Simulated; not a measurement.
# O2S2La2Cu2, PBE +U: a self-consistent calculation at fixed positions

Program: an electronic-structure code (development build), plane waves with its own PAW datasets. The cell is strained, with displaced atoms. It was generated, and needn't be a real material.

## Input

Lengths are in Å, energies in eV and positions fractional. Keys for the starting density, mixing and convergence are left out.

```yaml
crystal:
  lattice:
    - [3.977759, 0.027611, 0.02843]
    - [0.027611, 3.948161, -0.009688]
    - [0.060594, -0.020648, 8.516081]
  atoms:
    - { symbol: O, position: [0.271327, 0.786916, 0.990888] }
    - { symbol: O, position: [0.736481, 0.219762, 0.00554] }
    - { symbol: S, position: [0.225701, 0.225347, 0.668606] }
    - { symbol: S, position: [0.739036, 0.771606, 0.346967] }
    - { symbol: La, position: [0.268772, 0.290961, 0.157784] }
    - { symbol: La, position: [0.786008, 0.753056, 0.858806] }
    - { symbol: Cu, position: [0.205962, 0.806257, 0.49449] }
    - { symbol: Cu, position: [0.772734, 0.227829, 0.499883] }
kpoints:
  mp_grid: { grid: [5, 5, 2], shift: [0.0, 0.0, 0.5] }
magnetization:
  spin_polarized: true
scf:
  occupations: { method: fermi_dirac, width: 0.0153 }
hamiltonian:
  pseudopotentials: { kind: paw }
  xc: pbe
  hubbard: { projectors: atomic, sites: [{ species: Cu, l: d, u_eff: 6.47 }] }
basis:
  ecutwfc: 420
```

## Result

- Free energy: -28699.3531 eV per cell, -3587.4191 eV per atom (its zero depends on the PAW datasets)
- Energy extrapolated to zero smearing: -28699.3531 eV per cell
- Valence electrons: 84
- k-points at the start of the run: 25
- Spin: collinear, with every site's spin moment under 0.01 μB

Electrons near each atom are the smooth valence density's integral over a sphere (radii in Å: O 0.95, S 1.32, La 1.40, Cu 1.40). The spheres may overlap, only waves up to 11 Å⁻¹ are summed, and the values aren't ionic charges.

| Atom | Electrons |
|---|---|
| O 1 | 5.73 |
| O 2 | 5.74 |
| S 3 | 5.46 |
| S 4 | 5.52 |
| La 5 | 8.27 |
| La 6 | 8.40 |
| Cu 7 | 18.83 |
| Cu 8 | 18.78 |

Long-wave Fourier components of the smooth valence density, as the integral over the cell of the density times exp(-iG·r), in electrons:

| h k l | d, Å | Re | Im |
|---|---|---|---|
| 0 0 1 | 8.515 | -19.5 | -0.77 |
| 0 0 2 | 4.258 | 36.2 | 2.16 |
| 1 0 0 | 3.977 | 6.57 | 0.41 |
| 0 1 0 | 3.948 | 9.74 | -0.68 |
| 1 0 1 | 3.623 | -9.98 | 1.66 |
| 0 1 -1 | 3.588 | -4.17 | -0.06 |
| 1 0 -1 | 3.584 | -4.75 | -2.24 |
| 0 1 1 | 3.575 | -9.20 | 2.19 |
| 1 0 2 | 2.927 | -5.10 | 2.69 |
| 0 1 -2 | 2.902 | 22.2 | -1.08 |
| 0 1 2 | 2.888 | -4.28 | 1.61 |
| 1 0 -2 | 2.886 | 14.5 | 0.64 |
| 0 0 3 | 2.838 | -21.9 | -0.84 |
| 1 1 0 | 2.822 | 25.1 | 0.12 |

This state isn't known to be the ground state.
